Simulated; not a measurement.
# Co3IrB4, a composed functional: a self-consistent calculation at fixed positions

Program: an electronic-structure code (development build), plane waves with its own PAW datasets. The cell is a crystal's, with a point defect. It was generated, and needn't be a real material.

## Input

Lengths are in Å, energies in eV and positions fractional. Keys for the starting density, mixing and convergence are left out.

```yaml
crystal:
  lattice:
    - [4.108073, -0.066697, -0.109847]
    - [-0.088575, 5.45024, 0.019808]
    - [-0.0845, 0.011474, 3.119037]
  atoms:
    - { symbol: Co, position: [0.074225, 0.142406, 0.303998] }
    - { symbol: Co, position: [0.888614, 0.811202, 0.762452] }
    - { symbol: Co, position: [0.611108, 0.331366, 0.746785] }
    - { symbol: Ir, position: [0.416016, 0.656134, 0.264287] }
    - { symbol: B, position: [0.609999, 0.029896, 0.228405] }
    - { symbol: B, position: [0.41118, 0.966149, 0.808998] }
    - { symbol: B, position: [0.118652, 0.466761, 0.765207] }
    - { symbol: B, position: [0.871905, 0.518797, 0.273568] }
kpoints:
  mp_grid: { grid: [3, 2, 4], shift: [0, 0, 0] }
magnetization:
  spin_polarized: false
scf:
  occupations: { method: fermi_dirac, width: 0.0107 }
hamiltonian:
  pseudopotentials: { kind: paw }
  xc: { exchange: pbe, correlation: pbe, exx: { coeff: 0.267 } }
basis:
  ecutwfc: 420
```

## Result

The hybrid ran on the mesh above. Its free energy and density were then corrected to a 5×4×6 mesh, by adding the change that a PBE run showed between the two meshes.

- Free energy: -27929.3722 eV per cell, -3491.1715 eV per atom (its zero depends on the PAW datasets)
- Valence electrons: 80
- k-points at the start of the run: 14
- Spin: not polarised

Electrons near each atom are the smooth valence density's integral over a sphere (radii in Å: Co 1.39, Ir 1.40, B 1.15). The spheres may overlap, only waves up to 11 Å⁻¹ are summed, and the values aren't ionic charges.

| Atom | Electrons |
|---|---|
| Co 1 | 17.16 |
| Co 2 | 17.37 |
| Co 3 | 17.49 |
| Ir 4 | 16.66 |
| B 5 | 3.41 |
| B 6 | 3.33 |
| B 7 | 3.18 |
| B 8 | 3.31 |

Long-wave Fourier components of the smooth valence density, as its integral over the cell times exp(-iG·r), in electrons:

| h k l | d, Å | Re | Im |
|---|---|---|---|
| 0 1 0 | 5.448 | -0.06 | 0.52 |
| 1 0 0 | 4.102 | 1.55 | 6.04 |
| 1 -1 0 | 3.329 | 17.4 | -2.61 |
| 1 1 0 | 3.227 | 16.0 | -0.44 |
| 0 0 1 | 3.116 | -3.80 | 3.27 |
| 0 2 0 | 2.724 | -16.6 | -1.23 |
| 0 1 1 | 2.712 | -3.03 | -0.03 |
| 0 1 -1 | 2.698 | 1.20 | 7.14 |
| 1 0 -1 | 2.548 | 18.8 | 4.81 |
| 1 0 1 | 2.419 | -23.0 | -0.56 |
| 1 -1 -1 | 2.330 | -29.5 | 0.00 |
| 1 -2 0 | 2.304 | 16.6 | -1.07 |
| 1 1 -1 | 2.286 | 24.6 | 6.39 |
| 1 2 0 | 2.236 | -19.2 | -10.8 |

This state isn't known to be the ground state.
